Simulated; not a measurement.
# Ca3Hg, r2SCAN0: a self-consistent calculation at fixed positions

Program: an electronic-structure code (development build), plane waves with its own PAW datasets. The cell is a known structure type with other elements put in, then strained and with its atoms displaced. It was generated, and needn't be a real material.

## Input

Lengths are in Å, energies in eV and positions fractional. Keys for the starting density, mixing and convergence are left out.

```yaml
crystal:
  lattice:
    - [4.724882, -0.013655, 0.009516]
    - [-0.013655, 4.679099, 0.030668]
    - [0.009516, 0.030668, 4.73148]
  atoms:
    - { symbol: Ca, position: [0.991976, 0.482294, 0.502262] }
    - { symbol: Ca, position: [0.518481, 0.006403, 0.499803] }
    - { symbol: Ca, position: [0.492954, 0.508749, 0.99634] }
    - { symbol: Hg, position: [0.998904, 0.00106, 0.000981] }
kpoints:
  mp_grid: { grid: [2, 2, 2], shift: [0, 0, 0] }
magnetization:
  spin_polarized: false
scf:
  occupations: { method: fermi_dirac }
hamiltonian:
  pseudopotentials: { kind: paw }
  xc: r2scan0
basis:
  ecutwfc: 500
```

## Result

The hybrid ran on the mesh above. Its free energy and density were then corrected to a 4×4×4 mesh, by adding the change that an r2SCAN run showed between the two meshes.

- Free energy: -19289.6729 eV per cell, -4822.4182 eV per atom (its zero depends on the PAW datasets)
- Valence electrons: 50
- k-points at the start of the run: 8
- Spin: not polarised

Electrons near each atom are the smooth valence density's integral over a sphere (radii in Å: Ca 1.40, Hg 1.40). The spheres may overlap, only waves up to 11 Å⁻¹ are summed, and the values aren't ionic charges.

| Atom | Electrons |
|---|---|
| Ca 1 | 8.47 |
| Ca 2 | 8.51 |
| Ca 3 | 8.48 |
| Hg 4 | 18.69 |

Long-wave Fourier components of the smooth valence density, as its integral over the cell times exp(-iG·r), in electrons:

| h k l | d, Å | Re | Im |
|---|---|---|---|
| 0 0 1 | 4.731 | 8.84 | 0.17 |
| 1 0 0 | 4.725 | 8.91 | 1.01 |
| 0 1 0 | 4.679 | 8.92 | -0.83 |
| 1 0 1 | 3.350 | 7.67 | -1.29 |
| 0 1 1 | 3.349 | 7.60 | 0.83 |
| 1 0 -1 | 3.336 | 7.63 | -1.03 |
| 1 -1 0 | 3.334 | 7.64 | 1.60 |
| 1 1 0 | 3.315 | 7.79 | -0.08 |
| 0 1 -1 | 3.305 | 7.58 | 1.44 |
| 1 -1 -1 | 2.734 | 26.6 | -0.02 |
| 1 1 1 | 2.730 | 26.5 | -0.05 |
| 1 -1 1 | 2.717 | 26.4 | -0.06 |
| 1 1 -1 | 2.700 | 26.2 | -0.01 |
| 0 0 2 | 2.366 | 23.2 | -0.03 |

This state isn't known to be the ground state.
